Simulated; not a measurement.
# Pd5Sc, PBE: a self-consistent calculation at fixed positions

Program: an electronic-structure code (development build), plane waves with its own PAW datasets. The cell is a known structure type with other elements put in, then strained and with its atoms displaced. It was generated, and needn't be a real material.

## Input

Lengths are in Å, energies in eV and positions fractional. Keys for the starting density, mixing and convergence are left out.

```yaml
crystal:
  lattice:
    - [4.889898, -0.010075, -0.0168]
    - [-2.453674, 4.224377, -0.032798]
    - [-0.013924, -0.039426, 4.077422]
  atoms:
    - { symbol: Pd, position: [0.477018, 0.990936, 0.481772] }
    - { symbol: Pd, position: [0.46517, 0.47565, 0.439427] }
    - { symbol: Pd, position: [0.017597, 0.50512, 0.530872] }
    - { symbol: Sc, position: [0.95535, 0.998515, 0.029461] }
    - { symbol: Pd, position: [0.377419, 0.738759, 0.979216] }
    - { symbol: Pd, position: [0.614069, 0.31932, 0.963744] }
kpoints:
  mp_grid: { grid: [4, 4, 5], shift: [0.0, 0.5, 0.0] }
magnetization:
  spin_polarized: false
scf:
  occupations: { method: fermi_dirac, width: 0.0334 }
  lower_state_search: "off"
hamiltonian:
  pseudopotentials: { kind: paw }
  xc: pbe
basis:
  ecutwfc: 420
```

## Result

- Free energy: -36996.8863 eV per cell, -6166.1477 eV per atom (its zero depends on the PAW datasets)
- Energy extrapolated to zero smearing: -36996.8782 eV per cell
- Valence electrons: 101
- k-points at the start of the run: 40
- Spin: not polarised

Electrons near each atom are the smooth valence density's integral over a sphere (radii in Å: Pd 1.40, Sc 1.40). The spheres may overlap, only waves up to 11 Å⁻¹ are summed, and the values aren't ionic charges.

| Atom | Electrons |
|---|---|
| Pd 1 | 18.33 |
| Pd 2 | 18.14 |
| Pd 3 | 18.02 |
| Sc 4 | 9.63 |
| Pd 5 | 18.23 |
| Pd 6 | 18.03 |

Long-wave Fourier components of the smooth valence density, as its integral over the cell times exp(-iG·r), in electrons:

| h k l | d, Å | Re | Im |
|---|---|---|---|
| 1 -1 0 | 4.238 | -19.7 | 0.17 |
| 1 0 0 | 4.223 | -27.3 | -5.06 |
| 0 1 0 | 4.219 | -13.2 | 0.45 |
| 0 0 1 | 4.077 | -5.42 | -0.57 |
| 0 1 -1 | 2.961 | 10.8 | 3.55 |
| 1 0 -1 | 2.956 | 0.90 | 2.82 |
| 1 -1 1 | 2.944 | 9.02 | -8.92 |
| 1 -1 -1 | 2.933 | 5.70 | 6.93 |
| 1 0 1 | 2.910 | -1.54 | 9.75 |
| 0 1 1 | 2.904 | 11.1 | 0.22 |
| 2 -1 0 | 2.445 | 12.5 | 8.20 |
| 1 -2 0 | 2.442 | 12.6 | 8.57 |
| 1 1 0 | 2.433 | 10.6 | 1.88 |
| 2 -2 0 | 2.119 | 19.3 | -0.21 |

This state isn't known to be the ground state.
